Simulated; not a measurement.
# TbCo2Si2, a composed functional: a self-consistent calculation at fixed positions

Program: an electronic-structure code (development build), plane waves with its own PAW datasets. The cell is a known structure type with other elements put in, at an estimated volume. It was generated, and needn't be a real material.

## Input

Lengths are in Å, energies in eV and positions fractional. Keys for the starting density, mixing and convergence are left out.

```yaml
crystal:
  lattice:
    - [0.0, 3.924067, 0.0]
    - [3.924067, 0.0, 0.0]
    - [1.962034, 1.962034, -4.737278]
  atoms:
    - { symbol: Tb, position: [0.0, 0.0, 0.0] }
    - { symbol: Co, position: [0.75, 0.25, 0.5] }
    - { symbol: Co, position: [0.25, 0.75, 0.5] }
    - { symbol: Si, position: [0.372, 0.372, 0.256] }
    - { symbol: Si, position: [0.628, 0.628, 0.744] }
kpoints:
  mp_grid: { grid: [5, 5, 4], shift: [0.0, 0.0, 0.0] }
magnetization:
  spin_polarized: false
scf:
  occupations: { method: fermi_dirac, width: 0.0343 }
  lower_state_search: "off"
hamiltonian:
  pseudopotentials: { kind: paw }
  xc: { exchange: { b88: 0.53, pbe: 0.47 }, correlation: lyp }
basis:
  ecutwfc: 420
```

## Result

- Free energy: -21486.6550 eV per cell, -4297.3310 eV per atom (its zero depends on the PAW datasets)
- Energy extrapolated to zero smearing: -21486.6167 eV per cell
- Valence electrons: 61
- k-points at the start of the run: 33
- Spin: not polarised

Electrons near each atom are the smooth valence density's integral over a sphere (radii in Å: Tb 1.40, Co 1.39, Si 1.40). The spheres may overlap, only waves up to 11 Å⁻¹ are summed, and the values aren't ionic charges.

| Atom | Electrons |
|---|---|
| Tb 1 | 16.98 |
| Co 2 | 17.17 |
| Co 3 | 17.17 |
| Si 4 | 3.90 |
| Si 5 | 3.90 |

Long-wave Fourier components of the smooth valence density, as its integral over the cell times exp(-iG·r), in electrons:

| h k l | d, Å | Re | Im |
|---|---|---|---|
| 0 0 1 | 4.737 | -15.0 | 0.00 |
| 0 1 0 | 3.625 | 10.9 | 0.00 |
| 0 1 1 | 3.625 | 10.9 | 0.00 |
| 1 0 0 | 3.625 | 10.9 | 0.00 |
| 1 0 1 | 3.625 | 10.9 | 0.00 |
| 1 1 1 | 2.775 | -11.6 | 0.00 |
| 1 -1 0 | 2.775 | -11.6 | 0.00 |
| 0 1 2 | 2.460 | 10.6 | 0.00 |
| 0 1 -1 | 2.460 | 10.6 | 0.00 |
| 1 0 2 | 2.460 | 10.6 | 0.00 |
| 1 0 -1 | 2.460 | 10.6 | 0.00 |
| 1 1 0 | 2.394 | 31.5 | 0.00 |
| 1 1 2 | 2.394 | 31.5 | 0.00 |
| 1 -1 1 | 2.394 | 31.5 | 0.00 |

A later search on this cell and these settings reached a state 25 meV per atom lower, so the state above isn't the ground state.
